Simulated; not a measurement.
# AgIrSb2, a composed functional: a self-consistent calculation at fixed positions

Program: an electronic-structure code (development build), plane waves with its own PAW datasets. The cell is a known structure type with other elements put in, at an estimated volume. It was generated, and needn't be a real material.

## Input

Lengths are in Å, energies in eV and positions fractional. Keys for the starting density, mixing and convergence are left out.

```yaml
crystal:
  lattice:
    - [4.2798834, 0.0, 0.0]
    - [-2.1399417, 3.7064896, 0.0]
    - [0.0, 0.0, 5.42851096]
  atoms:
    - { symbol: Ag, position: [0.0, 0.0, 0.0], spin: 0.0 }
    - { symbol: Ir, position: [0.0, 0.0, 0.5], spin: 1.0 }
    - { symbol: Sb, position: [0.33333, 0.66667, 0.2703], spin: 0.0 }
    - { symbol: Sb, position: [0.66667, 0.33333, 0.7297], spin: 0.0 }
kpoints:
  mp_grid: { grid: [5, 5, 4], shift: [0, 0, 0] }
magnetization:
  spin_polarized: true
scf:
  occupations: { method: fermi_dirac, width: 0.0457 }
hamiltonian:
  pseudopotentials: { kind: paw }
  xc: { preset: r2scan0, exx: 0.305 }
basis:
  ecutwfc: 500
```

## Result

- Free energy: -32545.6004 eV per cell, -8136.4001 eV per atom (its zero depends on the PAW datasets)
- Energy extrapolated to zero smearing: -32545.5994 eV per cell
- Valence electrons: 66
- k-points at the start of the run: 17
- Spin: collinear
- Total spin moment of the cell: about 0.0 μB

Electrons near each atom are the smooth valence density's integral over a sphere (radii in Å: Ag 1.40, Ir 1.40, Sb 1.40). The spheres may overlap, only waves up to 11 Å⁻¹ are summed, and the values aren't ionic charges. The spin moments are the program's own, from other spheres that don't overlap.

| Atom | Electrons | Spin moment, μB |
|---|---|---|
| Ag 1 | 18.27 | 0.00 |
| Ir 2 | 16.11 | 0.01 |
| Sb 3 | 13.07 | 0.01 |
| Sb 4 | 13.07 | 0.01 |

Long-wave Fourier components of the smooth valence density, as its integral over the cell times exp(-iG·r), in electrons:

| h k l | d, Å | Re | Im |
|---|---|---|---|
| 0 0 1 | 5.428 | -0.95 | 0.00 |
| 0 1 0 | 3.707 | 16.0 | 0.00 |
| 1 0 0 | 3.707 | 16.0 | 0.00 |
| 1 -1 0 | 3.707 | 16.0 | 0.00 |
| 0 1 1 | 3.061 | 19.2 | 0.00 |
| 0 1 -1 | 3.061 | -11.6 | 0.00 |
| 1 0 1 | 3.061 | -11.6 | 0.00 |
| 1 0 -1 | 3.061 | 19.2 | 0.00 |
| 1 -1 1 | 3.061 | 19.2 | 0.00 |
| 1 -1 -1 | 3.061 | -11.6 | 0.00 |
| 0 0 2 | 2.714 | 5.00 | 0.00 |
| 0 1 2 | 2.190 | 19.6 | 0.00 |
| 0 1 -2 | 2.190 | 25.1 | 0.00 |
| 1 0 2 | 2.190 | 25.1 | 0.00 |

This state isn't known to be the ground state.
